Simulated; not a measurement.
# ClLuO4Bi2, PBE: a self-consistent calculation at fixed positions

Program: an electronic-structure code (development build), plane waves with its own PAW datasets. The cell is a slab in vacuum. It was generated, and needn't be a real material.

## Input

Lengths are in Å, energies in eV and positions fractional. Keys for the starting density, mixing and convergence are left out.

```yaml
crystal:
  lattice:
    - [8.752632, 0.0, 0.0]
    - [-0.08664, -3.817582, 0.0]
    - [0.0, 0.0, 12.66642]
  atoms:
    - { symbol: Cl, position: [0.526003, 0.938393, 0.072961] }
    - { symbol: Lu, position: [0.991839, 0.013174, 0.071042] }
    - { symbol: O, position: [0.85999, 0.988204, 0.214043] }
    - { symbol: O, position: [0.812979, 0.515209, 0.081555] }
    - { symbol: O, position: [0.146107, 0.982742, 0.218032] }
    - { symbol: O, position: [0.171047, 0.521691, 0.085023] }
    - { symbol: Bi, position: [0.714817, 0.485919, 0.230614] }
    - { symbol: Bi, position: [0.270609, 0.506164, 0.234875] }
kpoints:
  mp_grid: { grid: [2, 5, 1], shift: [0.0, 0.5, 0.0] }
magnetization:
  spin_polarized: false
scf:
  occupations: { method: fermi_dirac }
  lower_state_search: "off"
hamiltonian:
  pseudopotentials: { kind: paw }
  xc: pbe
basis:
  ecutwfc: 420
```

## Result

- Free energy: -42875.3721 eV per cell, -5359.4215 eV per atom (its zero depends on the PAW datasets)
- Energy extrapolated to zero smearing: -42875.3716 eV per cell
- Valence electrons: 86
- k-points at the start of the run: 6
- Spin: not polarised

Electrons near each atom are the smooth valence density's integral over a sphere (radii in Å: Cl 1.28, Lu 1.40, O 0.95, Bi 1.40). The spheres may overlap, only waves up to 11 Å⁻¹ are summed, and the values aren't ionic charges.

| Atom | Electrons |
|---|---|
| Cl 1 | 6.09 |
| Lu 2 | 22.79 |
| O 3 | 5.61 |
| O 4 | 5.61 |
| O 5 | 5.62 |
| O 6 | 5.60 |
| Bi 7 | 12.71 |
| Bi 8 | 12.78 |

Long-wave Fourier components of the smooth valence density, as its integral over the cell times exp(-iG·r), in electrons:

| h k l | d, Å | Re | Im |
|---|---|---|---|
| 0 0 1 | 12.666 | 44.1 | -59.5 |
| 1 0 0 | 8.750 | 24.5 | 2.17 |
| 1 0 1 | 7.199 | 20.7 | -9.72 |
| 1 0 -1 | 7.199 | 19.5 | 15.0 |
| 0 0 2 | 6.333 | -11.3 | -42.5 |
| 1 0 2 | 5.130 | 12.2 | -16.3 |
| 1 0 -2 | 5.130 | 7.41 | 20.5 |
| 2 0 0 | 4.375 | -3.94 | -1.93 |
| 0 0 3 | 4.222 | -7.16 | -7.11 |
| 2 0 1 | 4.135 | 11.7 | 13.5 |
| 2 0 -1 | 4.135 | 15.4 | -14.1 |
| 0 1 0 | 3.818 | 4.20 | 1.77 |
| 1 0 3 | 3.803 | 3.37 | -17.2 |
| 1 0 -3 | 3.803 | -1.79 | 16.8 |

This state isn't known to be the ground state.
